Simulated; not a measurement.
# Cd2C2O6, LC-ωPBE: a self-consistent calculation at fixed positions

Program: an electronic-structure code (development build), plane waves with its own PAW datasets. The cell is a known structure type with other elements put in, then strained and with its atoms displaced. It was generated, and needn't be a real material.

## Input

Lengths are in Å, energies in eV and positions fractional. Keys for the starting density, mixing and convergence are left out.

```yaml
crystal:
  lattice:
    - [2.532208, 4.276393, 0.112211]
    - [-2.609931, 4.321266, 0.042597]
    - [-2.50841, 1.552456, 5.399332]
  atoms:
    - { symbol: Cd, position: [0.044096, 0.976042, 0.006775] }
    - { symbol: Cd, position: [0.482884, 0.028662, 0.493906] }
    - { symbol: C, position: [0.250822, 0.494519, 0.743823] }
    - { symbol: C, position: [0.768125, 0.515356, 0.265615] }
    - { symbol: O, position: [0.53217, 0.22548, 0.749511] }
    - { symbol: O, position: [0.21092, 0.788259, 0.752534] }
    - { symbol: O, position: [0.972881, 0.50647, 0.756342] }
    - { symbol: O, position: [0.466142, 0.781576, 0.249593] }
    - { symbol: O, position: [0.767415, 0.210444, 0.2627] }
    - { symbol: O, position: [0.99721, 0.516784, 0.250116] }
kpoints:
  mp_grid: { grid: [3, 3, 2], shift: [0, 0, 0] }
magnetization:
  spin_polarized: false
scf:
  occupations: { method: fermi_dirac, width: 0.0874 }
hamiltonian:
  pseudopotentials: { kind: paw }
  xc: lc_wpbe
basis:
  ecutwfc: 420
```

## Result

The hybrid ran on the mesh above. Its free energy and density were then corrected to a 4×5×4 mesh, by adding the change that a PBE run showed between the two meshes.

- Free energy: -20413.7210 eV per cell, -2041.3721 eV per atom (its zero depends on the PAW datasets)
- Valence electrons: 84
- k-points at the start of the run: 10
- Spin: not polarised

Electrons near each atom are the smooth valence density's integral over a sphere (radii in Å: Cd 1.40, C 1.06, O 0.95). The spheres may overlap, only waves up to 11 Å⁻¹ are summed, and the values aren't ionic charges.

| Atom | Electrons |
|---|---|
| Cd 1 | 18.70 |
| Cd 2 | 18.57 |
| C 3 | 4.80 |
| C 4 | 5.41 |
| O 5 | 5.78 |
| O 6 | 5.81 |
| O 7 | 5.85 |
| O 8 | 5.80 |
| O 9 | 5.69 |
| O 10 | 6.19 |

Long-wave Fourier components of the smooth valence density, as its integral over the cell times exp(-iG·r), in electrons:

| h k l | d, Å | Re | Im |
|---|---|---|---|
| 0 0 1 | 5.404 | -0.55 | -1.35 |
| 0 1 1 | 4.283 | 0.90 | 4.12 |
| 1 0 0 | 4.270 | 1.69 | -4.99 |
| 1 1 0 | 4.116 | -0.19 | -0.30 |
| 0 1 0 | 3.908 | 19.7 | 0.39 |
| 1 1 1 | 3.854 | 16.8 | -2.49 |
| 1 0 -1 | 3.784 | 18.2 | -3.46 |
| 1 0 1 | 3.038 | 36.6 | -2.47 |
| 0 1 2 | 2.988 | 36.2 | -1.69 |
| 1 1 -1 | 2.896 | 36.6 | -3.09 |
| 0 0 2 | 2.702 | -3.38 | 1.19 |
| 1 1 2 | 2.635 | 0.36 | -2.68 |
| 0 1 -1 | 2.627 | -0.57 | 5.61 |
| 1 -1 -1 | 2.570 | 15.0 | -2.18 |

This state isn't known to be the ground state.
